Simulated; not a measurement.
# Se2TbRb, a composed functional: a self-consistent calculation at fixed positions

Program: an electronic-structure code (development build), plane waves with its own PAW datasets. The cell is a known structure type with other elements put in, then strained and with its atoms displaced. It was generated, and needn't be a real material.

## Input

Lengths are in Å, energies in eV and positions fractional. Keys for the starting density, mixing and convergence are left out.

```yaml
crystal:
  lattice:
    - [4.421483, 0.037508, -0.069164]
    - [-2.178259, 3.809608, -0.025547]
    - [-0.145011, -2.67607, 8.048625]
  atoms:
    - { symbol: Se, position: [0.230127, 0.4805, 0.712059] }
    - { symbol: Se, position: [0.783684, 0.478655, 0.269122] }
    - { symbol: Tb, position: [0.424638, 0.956016, 0.500393] }
    - { symbol: Rb, position: [0.043867, 0.018876, 0.011861] }
kpoints:
  mp_grid: { grid: [5, 5, 3], shift: [0.5, 0.5, 0.5] }
magnetization:
  spin_polarized: false
scf:
  occupations: { method: fermi_dirac }
  lower_state_search: "off"
hamiltonian:
  pseudopotentials: { kind: paw }
  xc:
    exchange: { pbe: { weight: 1.0, kappa: 0.798, mu: 0.1929 } }
    correlation: pbe
basis:
  ecutwfc: 420
```

## Result

- Free energy: -24074.4634 eV per cell, -6018.6158 eV per atom (its zero depends on the PAW datasets)
- Energy extrapolated to zero smearing: -24074.0256 eV per cell
- Valence electrons: 60
- k-points at the start of the run: 38
- Spin: not polarised

Electrons near each atom are the smooth valence density's integral over a sphere (radii in Å: Se 1.40, Tb 1.40, Rb 1.40). The spheres may overlap, only waves up to 11 Å⁻¹ are summed, and the values aren't ionic charges.

| Atom | Electrons |
|---|---|
| Se 1 | 14.97 |
| Se 2 | 15.00 |
| Tb 3 | 16.68 |
| Rb 4 | 7.48 |

Long-wave Fourier components of the smooth valence density, as its integral over the cell times exp(-iG·r), in electrons:

| h k l | d, Å | Re | Im |
|---|---|---|---|
| 0 0 1 | 8.003 | -14.9 | -0.86 |
| 0 0 2 | 4.001 | -4.46 | -3.73 |
| 0 1 -1 | 3.797 | -2.96 | -3.64 |
| 1 0 0 | 3.781 | -2.58 | -7.78 |
| 1 -1 0 | 3.760 | -12.1 | -2.74 |
| 1 0 -1 | 3.716 | -7.62 | 7.63 |
| 0 1 0 | 3.614 | -6.47 | -0.13 |
| 1 -1 1 | 3.612 | -4.86 | 3.95 |
| 0 1 -2 | 3.273 | 38.0 | 3.77 |
| 1 -1 -1 | 3.227 | 38.8 | -3.21 |
| 1 0 1 | 3.183 | 36.3 | 4.28 |
| 1 0 -2 | 3.070 | -2.06 | -6.73 |
| 1 -1 2 | 2.964 | 3.61 | -4.04 |
| 0 1 1 | 2.949 | -3.33 | -3.19 |

This state isn't known to be the ground state.
